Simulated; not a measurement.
# Sr2NCl, a composed functional: a self-consistent calculation at fixed positions

Program: an electronic-structure code (development build), plane waves with its own PAW datasets. The cell is a known structure type with other elements put in, at an estimated volume. It was generated, and needn't be a real material.

## Input

Lengths are in Å, energies in eV and positions fractional. Keys for the starting density, mixing and convergence are left out.

```yaml
crystal:
  lattice:
    - [3.835678, 0.0, 0.0]
    - [-1.917839, 3.321797, 0.0]
    - [0.0, -2.214528, 7.100287]
  atoms:
    - { symbol: Sr, position: [0.2277, 0.4554, 0.6831] }
    - { symbol: Sr, position: [0.7723, 0.5446, 0.3169] }
    - { symbol: "N", position: [0.5, 0.0, 0.5] }
    - { symbol: Cl, position: [0.0, 0.0, 0.0] }
kpoints:
  mp_grid: { grid: [6, 6, 3], shift: [0.0, 0.5, 0.0] }
magnetization:
  spin_polarized: false
scf:
  occupations: { method: gaussian, width: 0.2608 }
  lower_state_search: "off"
hamiltonian:
  pseudopotentials: { kind: paw }
  xc: { exchange: r2scan, correlation: pbe }
basis:
  ecutwfc: 500
```

## Result

- Free energy: -8584.6912 eV per cell, -2146.1728 eV per atom (its zero depends on the PAW datasets)
- Energy extrapolated to zero smearing: -8584.6912 eV per cell
- Valence electrons: 32
- k-points at the start of the run: 33
- Spin: not polarised

Electrons near each atom are the smooth valence density's integral over a sphere (radii in Å: Sr 1.40, N 1.02, Cl 1.28). The spheres may overlap, only waves up to 11 Å⁻¹ are summed, and the values aren't ionic charges.

| Atom | Electrons |
|---|---|
| Sr 1 | 8.14 |
| Sr 2 | 8.14 |
| N 3 | 4.79 |
| Cl 4 | 6.28 |

Long-wave Fourier components of the smooth valence density, as its integral over the cell times exp(-iG·r), in electrons:

| h k l | d, Å | Re | Im |
|---|---|---|---|
| 0 0 1 | 7.100 | -5.60 | 0.00 |
| 0 0 2 | 3.550 | 1.11 | 0.00 |
| 0 1 -1 | 3.282 | 1.48 | 0.00 |
| 1 0 0 | 3.282 | 1.48 | 0.00 |
| 1 -1 0 | 3.282 | 1.48 | 0.00 |
| 0 1 0 | 3.171 | -1.94 | 0.00 |
| 1 0 -1 | 3.171 | -1.94 | 0.00 |
| 1 -1 1 | 3.171 | -1.94 | 0.00 |
| 0 1 -2 | 2.818 | 14.0 | 0.00 |
| 1 0 1 | 2.818 | 14.0 | 0.00 |
| 1 -1 -1 | 2.818 | 14.0 | 0.00 |
| 0 1 1 | 2.620 | 4.76 | 0.00 |
| 1 0 -2 | 2.620 | 4.76 | 0.00 |
| 1 -1 2 | 2.620 | 4.76 | 0.00 |

This state isn't known to be the ground state.
